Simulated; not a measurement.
# O8InH2Rb, a composed functional: a self-consistent calculation at fixed positions

Program: an electronic-structure code (development build), plane waves with its own PAW datasets. The cell is a known structure type with other elements put in, at an estimated volume. It was generated, and needn't be a real material.

## Input

Lengths are in Å, energies in eV and positions fractional. Keys for the starting density, mixing and convergence are left out.

```yaml
crystal:
  lattice:
    - [5.570061, 0.0, 0.0]
    - [-2.78503, 4.823816, 0.0]
    - [0.0, 0.0, 7.246802]
  atoms:
    - { symbol: O, position: [0.3333, 0.6667, 0.5] }
    - { symbol: O, position: [0.6667, 0.3333, 0.5] }
    - { symbol: In, position: [0.0, 0.0, 0.0] }
    - { symbol: H, position: [0.3333, 0.6667, 0.244] }
    - { symbol: H, position: [0.6667, 0.3333, 0.756] }
    - { symbol: O, position: [0.16, 0.84, 0.19] }
    - { symbol: O, position: [0.16, 0.32, 0.19] }
    - { symbol: O, position: [0.68, 0.84, 0.19] }
    - { symbol: O, position: [0.84, 0.16, 0.81] }
    - { symbol: O, position: [0.32, 0.16, 0.81] }
    - { symbol: O, position: [0.84, 0.68, 0.81] }
    - { symbol: Rb, position: [0.0, 0.0, 0.5] }
kpoints:
  mp_grid: { grid: [4, 4, 3], shift: [0.0, 0.0, 0.0] }
magnetization:
  spin_polarized: false
scf:
  occupations: { method: fermi_dirac }
  lower_state_search: "off"
hamiltonian:
  pseudopotentials: { kind: paw }
  xc:
    exchange: { pbe: { weight: 1.0, kappa: 0.769, mu: 0.1813 } }
    correlation: pbe
basis:
  ecutwfc: 420
```

## Result

- Free energy: -13324.6983 eV per cell, -1110.3915 eV per atom (its zero depends on the PAW datasets)
- Energy extrapolated to zero smearing: -13324.2561 eV per cell
- Valence electrons: 72
- k-points at the start of the run: 17
- Spin: not polarised

Electrons near each atom are the smooth valence density's integral over a sphere (radii in Å: O 0.95, In 1.40, H 0.66, Rb 1.40). The spheres may overlap, only waves up to 11 Å⁻¹ are summed, and the values aren't ionic charges.

| Atom | Electrons |
|---|---|
| O 1 | 5.10 |
| O 2 | 5.10 |
| In 3 | 11.97 |
| H 4 | 0.36 |
| H 5 | 0.36 |
| O 6 | 5.31 |
| O 7 | 5.31 |
| O 8 | 5.31 |
| O 9 | 5.31 |
| O 10 | 5.31 |
| O 11 | 5.31 |
| Rb 12 | 7.52 |

Long-wave Fourier components of the smooth valence density, as its integral over the cell times exp(-iG·r), in electrons:

| h k l | d, Å | Re | Im |
|---|---|---|---|
| 0 0 1 | 7.247 | 5.06 | 0.00 |
| 0 1 0 | 4.824 | 17.3 | 0.00 |
| 1 0 0 | 4.824 | 17.3 | 0.00 |
| 1 -1 0 | 4.824 | 17.3 | 0.00 |
| 0 1 1 | 4.016 | 19.1 | 0.00 |
| 0 1 -1 | 4.016 | 2.45 | 0.00 |
| 1 0 1 | 4.016 | 2.45 | 0.00 |
| 1 0 -1 | 4.016 | 19.1 | 0.00 |
| 1 -1 1 | 4.016 | 19.1 | 0.00 |
| 1 -1 -1 | 4.016 | 2.45 | 0.00 |
| 0 0 2 | 3.623 | 1.02 | 0.00 |
| 0 1 2 | 2.897 | 8.07 | 0.00 |
| 0 1 -2 | 2.897 | -1.06 | 0.00 |
| 1 0 2 | 2.897 | -1.06 | 0.00 |

This state isn't known to be the ground state.
